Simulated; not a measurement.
# CrCl5AuO6MgSr2, LDA: a self-consistent calculation at fixed positions

Program: an electronic-structure code (development build), plane waves with its own PAW datasets. The cell is a stack of two films. It was generated, and needn't be a real material.

## Input

Lengths are in Å, energies in eV and positions fractional. Keys for the starting density, mixing and convergence are left out.

```yaml
crystal:
  lattice:
    - [5.737617, 0.051278, 0.040978]
    - [2.909107, 5.389437, 0.011151]
    - [0.078004, -0.018658, 10.82605]
  atoms:
    - { symbol: Cr, position: [0.897778, 0.517228, 0.408367] }
    - { symbol: Cl, position: [0.298093, 0.697765, 0.073366] }
    - { symbol: Cl, position: [0.06997, 0.17316, 0.518105] }
    - { symbol: Cl, position: [0.981996, 0.360116, 0.175201] }
    - { symbol: Cl, position: [0.708337, 0.946842, 0.293477] }
    - { symbol: Cl, position: [0.449664, 0.540891, 0.38758] }
    - { symbol: Au, position: [0.860416, 0.597235, 0.854367] }
    - { symbol: O, position: [0.029734, 0.786502, 0.959757] }
    - { symbol: O, position: [0.679274, 0.94588, 0.745072] }
    - { symbol: O, position: [0.676381, 0.455571, 0.730094] }
    - { symbol: O, position: [0.044418, 0.278425, 0.960302] }
    - { symbol: Mg, position: [0.523831, 0.289286, 0.619928] }
    - { symbol: O, position: [0.483579, 0.803433, 0.940819] }
    - { symbol: O, position: [0.190807, 0.45866, 0.73109] }
    - { symbol: Sr, position: [0.544852, 0.270159, 0.956817] }
    - { symbol: Sr, position: [0.173318, 0.96972, 0.729797] }
kpoints:
  mp_grid: { grid: [4, 4, 2], shift: [0.0, 0.0, 0.0] }
magnetization:
  spin_polarized: true
scf:
  occupations: { method: gaussian, width: 0.033 }
hamiltonian:
  pseudopotentials: { kind: paw }
  xc: lda
basis:
  ecutwfc: 420
```

## Result

- Free energy: -33526.3510 eV per cell, -2095.3969 eV per atom (its zero depends on the PAW datasets)
- Energy extrapolated to zero smearing: -33526.3493 eV per cell
- Valence electrons: 134
- k-points at the start of the run: 20
- Spin: collinear
- Total spin moment of the cell: about 4.0 μB

Electrons near each atom are the smooth valence density's integral over a sphere (radii in Å: Cr 1.40, Cl 1.28, Au 1.40, O 0.95, Mg 1.40, Sr 1.40). The spheres may overlap, only waves up to 11 Å⁻¹ are summed, and the values aren't ionic charges. The spin moments are the program's own, from other spheres that don't overlap.

| Atom | Electrons | Spin moment, μB |
|---|---|---|
| Cr 1 | 12.88 | 3.03 |
| Cl 2 | 6.13 | 0.12 |
| Cl 3 | 6.31 | 0.01 |
| Cl 4 | 6.02 | -0.16 |
| Cl 5 | 6.07 | -0.07 |
| Cl 6 | 6.09 | -0.05 |
| Au 7 | 17.86 | 0.06 |
| O 8 | 5.45 | 0.06 |
| O 9 | 5.45 | -0.01 |
| O 10 | 5.49 | 0.02 |
| O 11 | 5.41 | -0.14 |
| Mg 12 | 8.98 | 0.00 |
| O 13 | 5.40 | 0.29 |
| O 14 | 5.49 | 0.01 |
| Sr 15 | 7.97 | 0.00 |
| Sr 16 | 8.00 | 0.00 |

Long-wave Fourier components of the smooth valence density, as its integral over the cell times exp(-iG·r), in electrons:

| h k l | d, Å | Re | Im |
|---|---|---|---|
| 0 0 1 | 10.825 | 11.3 | 29.0 |
| 0 0 2 | 5.413 | -1.16 | 24.2 |
| 0 1 0 | 5.363 | -26.8 | -0.70 |
| 1 1 0 | 5.094 | -14.6 | -7.50 |
| 1 0 0 | 5.024 | 12.0 | 14.5 |
| 0 1 -1 | 4.813 | 1.10 | 14.7 |
| 0 1 1 | 4.799 | 2.54 | 13.2 |
| 1 1 1 | 4.629 | -5.31 | -2.42 |
| 1 1 -1 | 4.589 | 0.40 | 3.74 |
| 1 0 1 | 4.582 | 1.01 | -4.63 |
| 1 0 -1 | 4.533 | 5.34 | 0.58 |
| 0 1 -2 | 3.817 | 15.6 | 11.7 |
| 0 1 2 | 3.803 | -21.9 | -20.1 |
| 1 1 2 | 3.730 | 16.2 | -27.1 |

This state isn't known to be the ground state.
